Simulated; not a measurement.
# Mn4As4, PBE: a self-consistent calculation at fixed positions

Program: an electronic-structure code (development build), plane waves with its own PAW datasets. The cell is disordered. It was generated, and needn't be a real material.

## Input

Lengths are in Å, energies in eV and positions fractional. Keys for the starting density, mixing and convergence are left out.

```yaml
crystal:
  lattice:
    - [5.518388, -0.294837, -0.627952]
    - [0.126057, 4.367869, -0.073417]
    - [-0.688119, -0.214707, 4.90479]
  atoms:
    - { symbol: Mn, position: [0.445972, 0.083864, 0.237347] }
    - { symbol: Mn, position: [0.916608, 0.973609, 0.354285] }
    - { symbol: Mn, position: [0.640545, 0.778321, 0.634649] }
    - { symbol: Mn, position: [0.587711, 0.303168, 0.846787] }
    - { symbol: As, position: [0.027928, 0.192823, 0.979677] }
    - { symbol: As, position: [0.988462, 0.478592, 0.610036] }
    - { symbol: As, position: [0.247312, 0.560534, 0.323741] }
    - { symbol: As, position: [0.260758, 0.897224, 0.751264] }
kpoints:
  mp_grid: { grid: [4, 4, 4], shift: [0.5, 0.0, 0.0] }
magnetization:
  spin_polarized: false
scf:
  occupations: { method: fermi_dirac }
  lower_state_search: "off"
hamiltonian:
  pseudopotentials: { kind: paw }
  xc: pbe
basis:
  ecutwfc: 420
```

## Result

- Free energy: -35012.1059 eV per cell, -4376.5132 eV per atom (its zero depends on the PAW datasets)
- Energy extrapolated to zero smearing: -35011.9113 eV per cell
- Valence electrons: 120
- k-points at the start of the run: 32
- Spin: not polarised

Electrons near each atom are the smooth valence density's integral over a sphere (radii in Å: Mn 1.40, As 1.40). The spheres may overlap, only waves up to 11 Å⁻¹ are summed, and the values aren't ionic charges.

| Atom | Electrons |
|---|---|
| Mn 1 | 14.76 |
| Mn 2 | 14.83 |
| Mn 3 | 14.92 |
| Mn 4 | 14.59 |
| As 5 | 14.82 |
| As 6 | 14.81 |
| As 7 | 14.60 |
| As 8 | 14.81 |

Long-wave Fourier components of the smooth valence density, as its integral over the cell times exp(-iG·r), in electrons:

| h k l | d, Å | Re | Im |
|---|---|---|---|
| 1 0 0 | 5.385 | 4.35 | -7.83 |
| 0 0 1 | 4.791 | -10.7 | 8.05 |
| 0 1 0 | 4.358 | 11.9 | -4.88 |
| 1 0 -1 | 4.126 | 4.77 | -1.00 |
| 1 -1 0 | 3.455 | -8.61 | 4.83 |
| 0 1 -1 | 3.345 | 11.6 | -16.8 |
| 1 1 0 | 3.324 | -2.33 | -1.00 |
| 1 0 1 | 3.205 | -14.5 | -6.64 |
| 0 1 1 | 3.115 | 2.59 | -32.6 |
| 1 1 -1 | 3.045 | -12.3 | -9.11 |
| 1 -1 -1 | 2.950 | -9.52 | -3.36 |
| 2 0 0 | 2.692 | 14.4 | -4.64 |
| 1 -1 1 | 2.675 | 12.8 | -15.6 |
| 2 0 -1 | 2.646 | -17.7 | -4.17 |

This state isn't known to be the ground state.
